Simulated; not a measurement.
# BaSnAg2Se4, PBE: a self-consistent calculation at fixed positions

Program: an electronic-structure code (development build), plane waves with its own PAW datasets. The cell is strained, with displaced atoms. It was generated, and needn't be a real material.

## Input

Lengths are in Å, energies in eV and positions fractional. Keys for the starting density, mixing and convergence are left out.

```yaml
crystal:
  lattice:
    - [-3.562558, 3.722664, 4.358066]
    - [3.688121, -3.825586, 4.5578]
    - [3.620769, 3.880816, -4.450642]
  atoms:
    - { symbol: Ba, position: [0.00426, 0.006492, 0.006968] }
    - { symbol: Sn, position: [0.443971, 0.477028, 0.955042] }
    - { symbol: Ag, position: [0.716023, 0.244114, 0.557397] }
    - { symbol: Ag, position: [0.301542, 0.782778, 0.485562] }
    - { symbol: Se, position: [0.550285, 0.538957, 0.390387] }
    - { symbol: Se, position: [0.137778, 0.10314, 0.604206] }
    - { symbol: Se, position: [0.455431, 0.868617, 0.99189] }
    - { symbol: Se, position: [0.856183, 0.471181, 0.013308] }
kpoints:
  mp_grid: { grid: [3, 3, 4], shift: [0.5, 0.0, 0.0] }
magnetization:
  spin_polarized: false
scf:
  occupations: { method: fermi_dirac }
  lower_state_search: "off"
hamiltonian:
  pseudopotentials: { kind: paw }
  xc: pbe
basis:
  ecutwfc: 420
```

## Result

- Free energy: -49036.4171 eV per cell, -6129.5521 eV per atom (its zero depends on the PAW datasets)
- Energy extrapolated to zero smearing: -49036.4151 eV per cell
- Valence electrons: 126
- k-points at the start of the run: 19
- Spin: not polarised

Electrons near each atom are the smooth valence density's integral over a sphere (radii in Å: Ba 1.40, Sn 1.40, Ag 1.40, Se 1.40). The spheres may overlap, only waves up to 11 Å⁻¹ are summed, and the values aren't ionic charges.

| Atom | Electrons |
|---|---|
| Ba 1 | 7.28 |
| Sn 2 | 12.28 |
| Ag 3 | 17.93 |
| Ag 4 | 17.96 |
| Se 5 | 14.98 |
| Se 6 | 15.09 |
| Se 7 | 14.93 |
| Se 8 | 15.02 |

Long-wave Fourier components of the smooth valence density, as its integral over the cell times exp(-iG·r), in electrons:

| h k l | d, Å | Re | Im |
|---|---|---|---|
| 0 1 -1 | 5.853 | -25.4 | -4.30 |
| 0 1 0 | 5.732 | -7.28 | 0.50 |
| 1 0 0 | 5.716 | -22.1 | -2.82 |
| 1 0 -1 | 5.571 | -1.09 | 0.17 |
| 0 0 1 | 5.309 | -8.31 | 6.34 |
| 1 -1 0 | 5.226 | -9.79 | -4.53 |
| 1 1 -1 | 4.456 | -34.0 | 1.04 |
| 1 -1 1 | 3.801 | 3.06 | 2.02 |
| 1 -1 -1 | 3.653 | 1.65 | 5.21 |
| 0 2 -1 | 3.455 | 34.2 | 34.1 |
| 1 1 0 | 3.420 | 37.1 | -38.6 |
| 1 1 -2 | 3.406 | 28.4 | -32.6 |
| 2 0 -1 | 3.330 | 29.6 | 42.1 |
| 0 1 -2 | 3.180 | 17.4 | 28.2 |

This state isn't known to be the ground state.
